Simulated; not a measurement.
# DyAu, PBE: a self-consistent calculation at fixed positions

Program: an electronic-structure code (development build), plane waves with its own PAW datasets. The cell is a known structure type with other elements put in, then strained and with its atoms displaced. It was generated, and needn't be a real material.

## Input

Lengths are in Å, energies in eV and positions fractional. Keys for the starting density, mixing and convergence are left out.

```yaml
crystal:
  lattice:
    - [-0.001649, 2.885612, 2.864703]
    - [2.93406, -0.053531, 2.916586]
    - [2.887367, 2.890802, -0.006838]
  atoms:
    - { symbol: Dy, position: [0.034089, 0.959301, 0.94913] }
    - { symbol: Au, position: [0.456196, 0.418007, 0.553434] }
kpoints:
  mp_grid: { grid: [5, 5, 5], shift: [0.5, 0.5, 0.5] }
magnetization:
  spin_polarized: false
scf:
  occupations: { method: fermi_dirac }
  lower_state_search: "off"
hamiltonian:
  pseudopotentials: { kind: paw }
  xc: pbe
basis:
  ecutwfc: 420
```

## Result

- Free energy: -23752.1246 eV per cell, -11876.0623 eV per atom (its zero depends on the PAW datasets)
- Energy extrapolated to zero smearing: -23751.7323 eV per cell
- Valence electrons: 39
- k-points at the start of the run: 63
- Spin: not polarised

Electrons near each atom are the smooth valence density's integral over a sphere (radii in Å: Dy 1.40, Au 1.40). The spheres may overlap, only waves up to 11 Å⁻¹ are summed, and the values aren't ionic charges.

| Atom | Electrons |
|---|---|
| Dy 1 | 18.04 |
| Au 2 | 18.03 |

Long-wave Fourier components of the smooth valence density, as its integral over the cell times exp(-iG·r), in electrons:

| h k l | d, Å | Re | Im |
|---|---|---|---|
| 0 1 0 | 3.415 | 2.04 | -2.94 |
| 0 0 1 | 3.343 | 0.87 | 8.54 |
| 1 0 0 | 3.335 | 1.01 | -6.39 |
| 1 1 1 | 3.333 | 1.25 | -0.81 |
| 1 0 1 | 2.914 | 23.7 | 0.61 |
| 0 1 1 | 2.911 | 21.6 | 8.77 |
| 1 1 0 | 2.893 | 20.3 | 8.56 |
| 1 -1 0 | 2.077 | 15.4 | -5.90 |
| 0 1 -1 | 2.074 | 14.0 | 5.03 |
| 1 2 1 | 2.068 | 11.6 | 11.4 |
| 1 1 2 | 2.043 | 14.2 | 6.48 |
| 1 0 -1 | 2.037 | 13.6 | -0.37 |
| 2 1 1 | 2.033 | 14.2 | 6.12 |
| 1 -1 1 | 1.776 | 2.64 | 1.95 |

This state isn't known to be the ground state.
